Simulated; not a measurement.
# Se4Mg2, PBE: a self-consistent calculation at fixed positions

Program: an electronic-structure code (development build), plane waves with its own PAW datasets. The cell is a known structure type with other elements put in, then strained and with its atoms displaced. It was generated, and needn't be a real material.

## Input

Lengths are in Å, energies in eV and positions fractional. Keys for the starting density, mixing and convergence are left out.

```yaml
crystal:
  lattice:
    - [3.839683, -0.029727, 0.049921]
    - [-0.029727, 3.914709, 0.011399]
    - [0.102, 0.023291, 8.091423]
  atoms:
    - { symbol: Se, position: [0.00047, 0.998086, 0.010038] }
    - { symbol: Se, position: [0.504386, 0.481142, 0.00423] }
    - { symbol: Se, position: [0.564331, 0.92573, 0.635962] }
    - { symbol: Se, position: [0.982569, 0.474296, 0.384059] }
    - { symbol: Mg, position: [0.517469, 0.037126, 0.236502] }
    - { symbol: Mg, position: [0.958463, 0.476214, 0.717956] }
kpoints:
  mp_grid: { grid: [5, 5, 3], shift: [0.0, 0.0, 0.5] }
magnetization:
  spin_polarized: false
scf:
  occupations: { method: fermi_dirac }
  lower_state_search: "off"
hamiltonian:
  pseudopotentials: { kind: paw }
  xc: pbe
basis:
  ecutwfc: 420
```

## Result

- Free energy: -25725.9958 eV per cell, -4287.6660 eV per atom (its zero depends on the PAW datasets)
- Energy extrapolated to zero smearing: -25725.9190 eV per cell
- Valence electrons: 84
- k-points at the start of the run: 38
- Spin: not polarised

Electrons near each atom are the smooth valence density's integral over a sphere (radii in Å: Se 1.40, Mg 1.40). The spheres may overlap, only waves up to 11 Å⁻¹ are summed, and the values aren't ionic charges.

| Atom | Electrons |
|---|---|
| Se 1 | 15.03 |
| Se 2 | 15.03 |
| Se 3 | 14.96 |
| Se 4 | 14.92 |
| Mg 5 | 8.96 |
| Mg 6 | 8.96 |

Long-wave Fourier components of the smooth valence density, as its integral over the cell times exp(-iG·r), in electrons:

| h k l | d, Å | Re | Im |
|---|---|---|---|
| 0 0 1 | 8.089 | 7.72 | -0.17 |
| 0 0 2 | 4.045 | 9.79 | -6.75 |
| 0 1 0 | 3.914 | -1.22 | -0.68 |
| 1 0 0 | 3.838 | 0.72 | 9.52 |
| 0 1 1 | 3.532 | -2.07 | -2.33 |
| 0 1 -1 | 3.515 | 10.1 | -4.23 |
| 1 0 1 | 3.503 | -7.58 | -6.17 |
| 1 0 -1 | 3.434 | -0.01 | -1.96 |
| 0 1 2 | 2.821 | 2.84 | -18.2 |
| 1 0 2 | 2.821 | 6.85 | 14.9 |
| 0 1 -2 | 2.804 | -8.36 | 19.2 |
| 1 -1 0 | 2.762 | -9.78 | 5.05 |
| 1 0 -2 | 2.749 | -0.74 | -20.0 |
| 1 1 0 | 2.720 | -11.9 | -2.72 |

This state isn't known to be the ground state.
